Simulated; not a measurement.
# VF3K, PBE: a self-consistent calculation at fixed positions

Program: an electronic-structure code (development build), plane waves with its own PAW datasets. The cell is a known structure type with other elements put in, at an estimated volume. It was generated, and needn't be a real material.

## Input

Lengths are in Å, energies in eV and positions fractional. Keys for the starting density, mixing and convergence are left out.

```yaml
crystal:
  lattice:
    - [4.23087765, 0.0, 0.0]
    - [0.0, 4.23087765, 0.0]
    - [0.0, 0.0, 4.23087765]
  atoms:
    - { symbol: V, position: [0.0, 0.0, 0.0], spin: 3.0 }
    - { symbol: F, position: [0.5, 0.0, 0.0] }
    - { symbol: F, position: [0.0, 0.5, 0.0] }
    - { symbol: F, position: [0.0, 0.0, 0.5] }
    - { symbol: K, position: [0.5, 0.5, 0.5] }
kpoints:
  mp_grid: { grid: [4, 4, 4], shift: [0.0, 0.0, 0.0] }
magnetization:
  spin_polarized: true
scf:
  occupations: { method: fermi_dirac, width: 0.0695 }
hamiltonian:
  pseudopotentials: { kind: paw }
  xc: pbe
basis:
  ecutwfc: 420
```

## Result

- Free energy: -6880.0809 eV per cell, -1376.0162 eV per atom (its zero depends on the PAW datasets)
- Energy extrapolated to zero smearing: -6880.0806 eV per cell
- Valence electrons: 43
- k-points at the start of the run: 10
- Spin: collinear
- Total spin moment of the cell: about 3.0 μB

Electrons near each atom are the smooth valence density's integral over a sphere (radii in Å: V 1.40, F 0.96, K 1.40). The spheres may overlap, only waves up to 11 Å⁻¹ are summed, and the values aren't ionic charges. The spin moments are the program's own, from other spheres that don't overlap.

| Atom | Electrons | Spin moment, μB |
|---|---|---|
| V 1 | 12.13 | 2.26 |
| F 2 | 6.71 | 0.03 |
| F 3 | 6.71 | 0.03 |
| F 4 | 6.71 | 0.03 |
| K 5 | 7.80 | 0.00 |

Long-wave Fourier components of the smooth valence density, as its integral over the cell times exp(-iG·r), in electrons:

| h k l | d, Å | Re | Im |
|---|---|---|---|
| 0 0 1 | 4.231 | 9.90 | 0.00 |
| 0 1 0 | 4.231 | 9.90 | 0.00 |
| 1 0 0 | 4.231 | 9.90 | 0.00 |
| 0 1 1 | 2.992 | 7.88 | 0.00 |
| 0 1 -1 | 2.992 | 7.88 | 0.00 |
| 1 0 1 | 2.992 | 7.88 | 0.00 |
| 1 0 -1 | 2.992 | 7.88 | 0.00 |
| 1 1 0 | 2.992 | 7.88 | 0.00 |
| 1 -1 0 | 2.992 | 7.88 | 0.00 |
| 1 1 1 | 2.443 | -11.3 | 0.00 |
| 1 1 -1 | 2.443 | -11.3 | 0.00 |
| 1 -1 1 | 2.443 | -11.3 | 0.00 |
| 1 -1 -1 | 2.443 | -11.3 | 0.00 |
| 0 0 2 | 2.115 | 22.2 | 0.00 |

This state isn't known to be the ground state.
